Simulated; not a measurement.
# Ir2P, PBE: a self-consistent calculation at fixed positions

Program: an electronic-structure code (development build), plane waves with its own PAW datasets. The cell is disordered. It was generated, and needn't be a real material.

## Input

Lengths are in Å, energies in eV and positions fractional. Keys for the starting density, mixing and convergence are left out.

```yaml
crystal:
  lattice:
    - [3.43666, -0.801173, 0.675815]
    - [-0.186415, 3.646462, -0.194842]
    - [0.047096, -0.116207, 3.52394]
  atoms:
    - { symbol: Ir, position: [0.010871, 0.632828, 0.413772] }
    - { symbol: Ir, position: [0.474804, 0.219211, 0.158614] }
    - { symbol: P, position: [0.437599, 0.68003, 0.797925] }
kpoints:
  mp_grid: { grid: [5, 5, 5], shift: [0.5, 0.5, 0.5] }
magnetization:
  spin_polarized: false
scf:
  occupations: { method: fermi_dirac }
  lower_state_search: "off"
hamiltonian:
  pseudopotentials: { kind: paw }
  xc: pbe
basis:
  ecutwfc: 420
```

## Result

- Free energy: -24624.6421 eV per cell, -8208.2140 eV per atom (its zero depends on the PAW datasets)
- Energy extrapolated to zero smearing: -24624.6029 eV per cell
- Valence electrons: 39
- k-points at the start of the run: 63
- Spin: not polarised

Electrons near each atom are the smooth valence density's integral over a sphere (radii in Å: Ir 1.40, P 1.39). The spheres may overlap, only waves up to 11 Å⁻¹ are summed, and the values aren't ionic charges.

| Atom | Electrons |
|---|---|
| Ir 1 | 16.73 |
| Ir 2 | 16.61 |
| P 3 | 5.93 |

Long-wave Fourier components of the smooth valence density, as its integral over the cell times exp(-iG·r), in electrons:

| h k l | d, Å | Re | Im |
|---|---|---|---|
| 0 1 0 | 3.507 | -6.39 | -0.66 |
| 0 0 1 | 3.447 | -2.83 | -13.0 |
| 1 0 0 | 3.384 | -1.87 | -3.36 |
| 1 -1 0 | 2.850 | -7.03 | -14.4 |
| 1 0 1 | 2.687 | -13.8 | 1.21 |
| 0 1 -1 | 2.497 | 9.85 | -10.3 |
| 1 -1 1 | 2.430 | -5.57 | 3.82 |
| 0 1 1 | 2.422 | 0.87 | -7.73 |
| 1 0 -1 | 2.212 | -8.71 | -1.80 |
| 1 1 0 | 2.161 | -5.83 | 10.9 |
| 1 -1 -1 | 2.019 | 10.7 | -1.95 |
| 1 1 1 | 1.923 | 8.27 | 2.47 |
| 1 -2 0 | 1.764 | 4.21 | 3.42 |
| 0 2 0 | 1.754 | -4.49 | -6.00 |

This state isn't known to be the ground state.
